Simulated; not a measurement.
# K2Cl2, a composed functional: a self-consistent calculation at fixed positions

Program: an electronic-structure code (development build), plane waves with its own PAW datasets. The cell is strained, with displaced atoms. It was generated, and needn't be a real material.

## Input

Lengths are in Å, energies in eV and positions fractional. Keys for the starting density, mixing and convergence are left out.

```yaml
crystal:
  lattice:
    - [-3.299729, 0.010968, 3.311025]
    - [3.297702, 0.00321, 3.308998]
    - [-0.007758, 6.60834, 0.014178]
  atoms:
    - { symbol: K, position: [0.993216, 0.028472, 0.995779] }
    - { symbol: K, position: [0.475253, 0.44169, 0.50714] }
    - { symbol: Cl, position: [0.051995, 0.044355, 0.496593] }
    - { symbol: Cl, position: [0.456982, 0.544185, 0.989843] }
kpoints:
  mp_grid: { grid: [4, 4, 3], shift: [0.0, 0.5, 0.0] }
magnetization:
  spin_polarized: false
scf:
  occupations: { method: fermi_dirac }
  lower_state_search: "off"
hamiltonian:
  pseudopotentials: { kind: paw }
  xc: { exchange: rpw86, correlation: pbe }
basis:
  ecutwfc: 420
```

## Result

- Free energy: -5309.0142 eV per cell, -1327.2536 eV per atom (its zero depends on the PAW datasets)
- Energy extrapolated to zero smearing: -5309.0142 eV per cell
- Valence electrons: 32
- k-points at the start of the run: 24
- Spin: not polarised

Electrons near each atom are the smooth valence density's integral over a sphere (radii in Å: K 1.40, Cl 1.28). The spheres may overlap, only waves up to 11 Å⁻¹ are summed, and the values aren't ionic charges.

| Atom | Electrons |
|---|---|
| K 1 | 7.80 |
| K 2 | 7.84 |
| Cl 3 | 6.22 |
| Cl 4 | 6.19 |

Long-wave Fourier components of the smooth valence density, as its integral over the cell times exp(-iG·r), in electrons:

| h k l | d, Å | Re | Im |
|---|---|---|---|
| 0 0 1 | 6.608 | -0.01 | 0.81 |
| 1 0 0 | 4.674 | -0.02 | -4.00 |
| 0 1 0 | 4.672 | 0.32 | -3.62 |
| 1 0 1 | 3.825 | 3.09 | 0.96 |
| 0 1 1 | 3.817 | 2.54 | 3.20 |
| 0 1 -1 | 3.812 | 2.52 | 4.17 |
| 1 0 -1 | 3.808 | 2.93 | 1.94 |
| 1 1 0 | 3.310 | 17.6 | -0.38 |
| 0 0 2 | 3.304 | 19.0 | 0.49 |
| 1 -1 0 | 3.299 | 18.2 | 1.98 |
| 1 1 1 | 2.965 | 1.10 | -0.69 |
| 1 1 -1 | 2.954 | 1.36 | -1.68 |
| 1 -1 1 | 2.954 | -0.63 | 4.57 |
| 1 -1 -1 | 2.949 | -0.43 | 3.63 |

This state isn't known to be the ground state.
